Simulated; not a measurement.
# Ru2As4, r2SCAN: a self-consistent calculation at fixed positions

Program: an electronic-structure code (development build), plane waves with its own PAW datasets. The cell is strained, with displaced atoms. It was generated, and needn't be a real material.

## Input

Lengths are in Å, energies in eV and positions fractional. Keys for the starting density, mixing and convergence are left out.

```yaml
crystal:
  lattice:
    - [5.605203, 0.012692, 0.077053]
    - [0.014459, 6.384011, 0.054994]
    - [0.04214, 0.026401, 2.990739]
  atoms:
    - { symbol: Ru, position: [0.035884, 0.020995, 0.121025] }
    - { symbol: Ru, position: [0.50982, 0.478465, 0.414773] }
    - { symbol: As, position: [0.209239, 0.349318, 0.06393] }
    - { symbol: As, position: [0.841951, 0.643014, 0.020909] }
    - { symbol: As, position: [0.659955, 0.148091, 0.533357] }
    - { symbol: As, position: [0.353843, 0.850395, 0.528923] }
kpoints:
  mp_grid: { grid: [3, 3, 6], shift: [0.0, 0.5, 0.5] }
magnetization:
  spin_polarized: false
scf:
  occupations: { method: cold, width: 0.2673 }
  lower_state_search: "off"
hamiltonian:
  pseudopotentials: { kind: paw }
  xc: r2scan
basis:
  ecutwfc: 500
```

## Result

- Free energy: -31240.2502 eV per cell, -5206.7084 eV per atom (its zero depends on the PAW datasets)
- Energy extrapolated to zero smearing: -31240.2502 eV per cell
- Valence electrons: 92
- k-points at the start of the run: 27
- Spin: not polarised

Electrons near each atom are the smooth valence density's integral over a sphere (radii in Å: Ru 1.40, As 1.40). The spheres may overlap, only waves up to 11 Å⁻¹ are summed, and the values aren't ionic charges.

| Atom | Electrons |
|---|---|
| Ru 1 | 15.26 |
| Ru 2 | 15.61 |
| As 3 | 14.52 |
| As 4 | 14.02 |
| As 5 | 14.22 |
| As 6 | 14.13 |

Long-wave Fourier components of the smooth valence density, as its integral over the cell times exp(-iG·r), in electrons:

| h k l | d, Å | Re | Im |
|---|---|---|---|
| 0 1 0 | 6.383 | -0.26 | -4.12 |
| 1 0 0 | 5.604 | -4.78 | -3.29 |
| 1 1 0 | 4.220 | 8.25 | -0.52 |
| 1 -1 0 | 4.202 | 11.7 | -4.53 |
| 0 2 0 | 3.192 | 7.87 | -0.21 |
| 0 0 1 | 2.990 | -1.82 | -13.0 |
| 2 0 0 | 2.802 | -1.72 | -0.41 |
| 1 2 0 | 2.778 | 31.6 | -8.40 |
| 1 -2 0 | 2.768 | -29.4 | 7.79 |
| 0 1 1 | 2.726 | -11.2 | 3.92 |
| 0 1 -1 | 2.689 | -4.70 | -3.13 |
| 1 0 1 | 2.669 | 27.2 | -7.82 |
| 1 0 -1 | 2.608 | 34.2 | 2.13 |
| 2 1 0 | 2.569 | -21.7 | -2.31 |

This state isn't known to be the ground state.
